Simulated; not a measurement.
# Cu2Sc2O4, r2SCAN +U: a self-consistent calculation at fixed positions

Program: an electronic-structure code (development build), plane waves with its own PAW datasets. The cell matches entry 4000157 of the Crystallography Open Database, at 0.977 times its volume per atom.

## Input

Lengths are in Å, energies in eV and positions fractional. Keys for the starting density, mixing and convergence are left out.

```yaml
crystal:
  lattice:
    - [3.19150872, 0.0, 0.0]
    - [-1.59575436, 2.7639301, 0.0]
    - [0.0, 0.0, 11.32105928]
  atoms:
    - { symbol: Cu, position: [0.3333, 0.6667, 0.25] }
    - { symbol: Cu, position: [0.6666, 0.3333, 0.75] }
    - { symbol: Sc, position: [0.0, 0.0, 0.0] }
    - { symbol: Sc, position: [0.0, 0.0, 0.5] }
    - { symbol: O, position: [0.3333, 0.6667, 0.08941] }
    - { symbol: O, position: [0.6666, 0.3333, 0.58941] }
    - { symbol: O, position: [0.3333, 0.6667, 0.41059] }
    - { symbol: O, position: [0.6667, 0.3334, 0.91059] }
kpoints:
  mp_grid: { grid: [6, 6, 2], shift: [0.0, 0.0, 0.5] }
magnetization:
  spin_polarized: false
scf:
  occupations: { method: methfessel_paxton, width: 0.0212 }
hamiltonian:
  pseudopotentials: { kind: paw }
  xc: r2scan
  hubbard:
    projectors: all-electron-ortho-atomic
    sites: [{ species: Cu, l: d, u: 6.55, j: 0.63 }]
basis:
  ecutwfc: 500
```

## Result

- Free energy: -19826.7926 eV per cell, -2478.3491 eV per atom (its zero depends on the PAW datasets)
- Energy extrapolated to zero smearing: -19826.7926 eV per cell
- Valence electrons: 84
- k-points at the start of the run: 36
- Spin: not polarised

Electrons near each atom are the smooth valence density's integral over a sphere (radii in Å: Cu 1.40, Sc 1.40, O 0.95). The spheres may overlap, only waves up to 11 Å⁻¹ are summed, and the values aren't ionic charges.

| Atom | Electrons |
|---|---|
| Cu 1 | 19.14 |
| Cu 2 | 19.14 |
| Sc 3 | 10.02 |
| Sc 4 | 10.02 |
| O 5 | 5.83 |
| O 6 | 5.83 |
| O 7 | 5.83 |
| O 8 | 5.83 |

Eigenvalues of the Hubbard occupation matrices (for one spin):

- Cu 1 3d: 0.89 1.00 1.00 1.00 1.00
- Cu 2 3d: 0.89 1.00 1.00 1.00 1.00

Long-wave Fourier components of the smooth valence density, as its integral over the cell times exp(-iG·r), in electrons:

| h k l | d, Å | Re | Im |
|---|---|---|---|
| 0 0 2 | 5.660 | -7.15 | 0.00 |
| 0 0 4 | 2.830 | 29.6 | 0.00 |
| 0 1 0 | 2.764 | -11.0 | 0.00 |
| 1 0 0 | 2.764 | -11.0 | -0.01 |
| 1 -1 0 | 2.764 | -11.0 | -0.01 |
| 0 1 1 | 2.685 | 31.7 | 0.00 |
| 0 1 -1 | 2.685 | -31.7 | 0.00 |
| 1 0 1 | 2.685 | -31.7 | -0.01 |
| 1 0 -1 | 2.685 | 31.7 | 0.01 |
| 1 -1 1 | 2.685 | 31.7 | 0.01 |
| 1 -1 -1 | 2.685 | -31.7 | -0.01 |
| 0 1 2 | 2.484 | 20.4 | 0.00 |
| 0 1 -2 | 2.484 | 20.4 | 0.00 |
| 1 0 2 | 2.484 | 20.4 | 0.01 |

This state isn't known to be the ground state.
